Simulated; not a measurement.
# NdCuGa3, PBE: a self-consistent calculation at fixed positions

Program: an electronic-structure code (development build), plane waves with its own PAW datasets. The cell is strained, with displaced atoms. It was generated, and needn't be a real material.

## Input

Lengths are in Å, energies in eV and positions fractional. Keys for the starting density, mixing and convergence are left out.

```yaml
crystal:
  lattice:
    - [-0.000443, 4.265552, 0.000242]
    - [4.266819, -0.000443, -0.000496]
    - [2.133803, 2.132255, -5.287465]
  atoms:
    - { symbol: Nd, position: [0.131042, 0.085358, 0.778065] }
    - { symbol: Cu, position: [0.535583, 0.517449, 0.021062] }
    - { symbol: Ga, position: [0.886349, 0.382959, 0.225969] }
    - { symbol: Ga, position: [0.423685, 0.92931, 0.237135] }
    - { symbol: Ga, position: [0.740271, 0.738823, 0.505954] }
kpoints:
  mp_grid: { grid: [5, 5, 4], shift: [0.0, 0.0, 0.0] }
magnetization:
  spin_polarized: false
scf:
  occupations: { method: fermi_dirac }
  lower_state_search: "off"
hamiltonian:
  pseudopotentials: { kind: paw }
  xc: pbe
basis:
  ecutwfc: 420
```

## Result

- Free energy: -25305.4329 eV per cell, -5061.0866 eV per atom (its zero depends on the PAW datasets)
- Energy extrapolated to zero smearing: -25305.1037 eV per cell
- Valence electrons: 72
- k-points at the start of the run: 51
- Spin: not polarised

Electrons near each atom are the smooth valence density's integral over a sphere (radii in Å: Nd 1.40, Cu 1.40, Ga 1.40). The spheres may overlap, only waves up to 11 Å⁻¹ are summed, and the values aren't ionic charges.

| Atom | Electrons |
|---|---|
| Nd 1 | 11.46 |
| Cu 2 | 18.78 |
| Ga 3 | 12.29 |
| Ga 4 | 12.21 |
| Ga 5 | 12.16 |

Long-wave Fourier components of the smooth valence density, as its integral over the cell times exp(-iG·r), in electrons:

| h k l | d, Å | Re | Im |
|---|---|---|---|
| 0 0 1 | 5.287 | 10.3 | -14.0 |
| 0 1 1 | 3.957 | -12.5 | -2.32 |
| 0 1 0 | 3.957 | -7.66 | 5.22 |
| 1 0 0 | 3.956 | -11.9 | 9.59 |
| 1 0 1 | 3.956 | -5.23 | 2.02 |
| 1 -1 0 | 3.017 | 11.6 | -3.74 |
| 1 1 1 | 3.016 | 11.8 | -0.82 |
| 0 1 2 | 2.718 | -19.1 | 20.6 |
| 1 0 -1 | 2.717 | -17.6 | -12.5 |
| 0 1 -1 | 2.717 | -13.3 | -13.4 |
| 1 0 2 | 2.717 | -11.9 | 18.2 |
| 0 0 2 | 2.644 | 0.18 | -6.20 |
| 1 -1 -1 | 2.621 | 2.79 | -22.0 |
| 1 -1 1 | 2.620 | 5.15 | 18.5 |

This state isn't known to be the ground state.
